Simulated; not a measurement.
# Sr4Au4In2, a composed functional: a self-consistent calculation at fixed positions

Program: an electronic-structure code (development build), plane waves with its own PAW datasets. The cell is disordered. It was generated, and needn't be a real material.

## Input

Lengths are in Å, energies in eV and positions fractional. Keys for the starting density, mixing and convergence are left out.

```yaml
crystal:
  lattice:
    - [7.093107, 0.472968, -0.547404]
    - [-0.201637, 6.943592, 1.053196]
    - [1.229292, 0.438157, 5.715391]
  atoms:
    - { symbol: Sr, position: [0.026828, 0.061217, 0.31748] }
    - { symbol: Sr, position: [0.812413, 0.709997, 0.053348] }
    - { symbol: Sr, position: [0.583535, 0.957958, 0.6061] }
    - { symbol: Sr, position: [0.871455, 0.252573, 0.791839] }
    - { symbol: Au, position: [0.380381, 0.348454, 0.31442] }
    - { symbol: Au, position: [0.081897, 0.598648, 0.43586] }
    - { symbol: Au, position: [0.18183, 0.505839, 0.898904] }
    - { symbol: Au, position: [0.534761, 0.053037, 0.102818] }
    - { symbol: In, position: [0.259828, 0.133528, 0.832096] }
    - { symbol: In, position: [0.621497, 0.546716, 0.56407] }
kpoints:
  mp_grid: { grid: [3, 3, 3], shift: [0.0, 0.5, 0.0] }
magnetization:
  spin_polarized: false
scf:
  occupations: { method: fermi_dirac }
  lower_state_search: "off"
hamiltonian:
  pseudopotentials: { kind: paw }
  xc: { exchange: rpbe, correlation: vwn5 }
basis:
  ecutwfc: 420
```

## Result

- Free energy: -78732.6931 eV per cell, -7873.2693 eV per atom (its zero depends on the PAW datasets)
- Energy extrapolated to zero smearing: -78732.5878 eV per cell
- Valence electrons: 142
- k-points at the start of the run: 14
- Spin: not polarised

Electrons near each atom are the smooth valence density's integral over a sphere (radii in Å: Sr 1.40, Au 1.40, In 1.40). The spheres may overlap, only waves up to 11 Å⁻¹ are summed, and the values aren't ionic charges.

| Atom | Electrons |
|---|---|
| Sr 1 | 8.11 |
| Sr 2 | 8.11 |
| Sr 3 | 8.23 |
| Sr 4 | 8.26 |
| Au 5 | 17.83 |
| Au 6 | 17.83 |
| Au 7 | 17.85 |
| Au 8 | 17.99 |
| In 9 | 11.68 |
| In 10 | 11.54 |

Long-wave Fourier components of the smooth valence density, as its integral over the cell times exp(-iG·r), in electrons:

| h k l | d, Å | Re | Im |
|---|---|---|---|
| 1 0 0 | 7.061 | -6.44 | -19.4 |
| 0 1 0 | 6.863 | -14.9 | -15.5 |
| 0 0 1 | 5.673 | 0.19 | -5.36 |
| 1 -1 0 | 4.932 | -4.15 | 2.48 |
| 0 1 1 | 4.916 | 17.0 | -13.3 |
| 1 1 0 | 4.911 | -34.1 | 31.5 |
| 1 0 1 | 4.750 | -4.94 | 4.67 |
| 1 1 1 | 4.272 | 6.19 | 5.17 |
| 1 0 -1 | 4.154 | -0.97 | -12.2 |
| 0 1 -1 | 3.977 | 17.1 | -5.10 |
| 1 -1 -1 | 3.833 | 1.83 | 13.3 |
| 1 -1 1 | 3.621 | -19.0 | -0.98 |
| 2 0 0 | 3.530 | 6.85 | -18.9 |
| 0 2 0 | 3.432 | 27.9 | -25.6 |

This state isn't known to be the ground state.
